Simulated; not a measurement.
# BeTe, PBE: a self-consistent calculation at fixed positions

Program: an electronic-structure code (development build), plane waves with its own PAW datasets. The cell matches entry 9008838 of the Crystallography Open Database, at 1.022 times its volume per atom.

## Input

Lengths are in Å, energies in eV and positions fractional. Keys for the starting density, mixing and convergence are left out.

```yaml
crystal:
  lattice:
    - [0.0, 2.790521, 2.790521]
    - [2.790521, 0.0, 2.790521]
    - [2.790521, 2.790521, 0.0]
  atoms:
    - { symbol: Be, position: [0.0, 0.0, 0.0] }
    - { symbol: Te, position: [0.25, 0.25, 0.25] }
kpoints:
  mp_grid: { grid: [6, 6, 6], shift: [0.0, 0.0, 0.0] }
magnetization:
  spin_polarized: false
scf:
  occupations: { method: fermi_dirac }
  lower_state_search: "off"
hamiltonian:
  pseudopotentials: { kind: paw }
  xc: pbe
basis:
  ecutwfc: 420
```

## Result

- Free energy: -7073.4226 eV per cell, -3536.7113 eV per atom (its zero depends on the PAW datasets)
- Energy extrapolated to zero smearing: -7073.4226 eV per cell
- Valence electrons: 18
- k-points at the start of the run: 16
- Spin: not polarised

Electrons near each atom are the smooth valence density's integral over a sphere (radii in Å: Be 1.31, Te 1.40). The spheres may overlap, only waves up to 11 Å⁻¹ are summed, and the values aren't ionic charges.

| Atom | Electrons |
|---|---|
| Be 1 | 1.99 |
| Te 2 | 14.32 |

Long-wave Fourier components of the smooth valence density, as its integral over the cell times exp(-iG·r), in electrons:

| h k l | d, Å | Re | Im |
|---|---|---|---|
| 0 0 1 | 3.222 | 0.68 | -10.0 |
| 0 1 0 | 3.222 | 0.68 | -10.0 |
| 1 0 0 | 3.222 | 0.68 | -10.0 |
| 1 1 1 | 3.222 | 0.68 | 10.0 |
| 0 1 1 | 2.791 | -8.37 | 0.00 |
| 1 0 1 | 2.791 | -8.37 | 0.00 |
| 1 1 0 | 2.791 | -8.37 | 0.00 |
| 0 1 -1 | 1.973 | 5.88 | 0.00 |
| 1 0 -1 | 1.973 | 5.88 | 0.00 |
| 1 1 2 | 1.973 | 5.88 | 0.00 |
| 1 2 1 | 1.973 | 5.88 | 0.00 |
| 1 -1 0 | 1.973 | 5.88 | 0.00 |
| 2 1 1 | 1.973 | 5.88 | 0.00 |
| 0 1 2 | 1.683 | -0.10 | 4.59 |

This state isn't known to be the ground state.
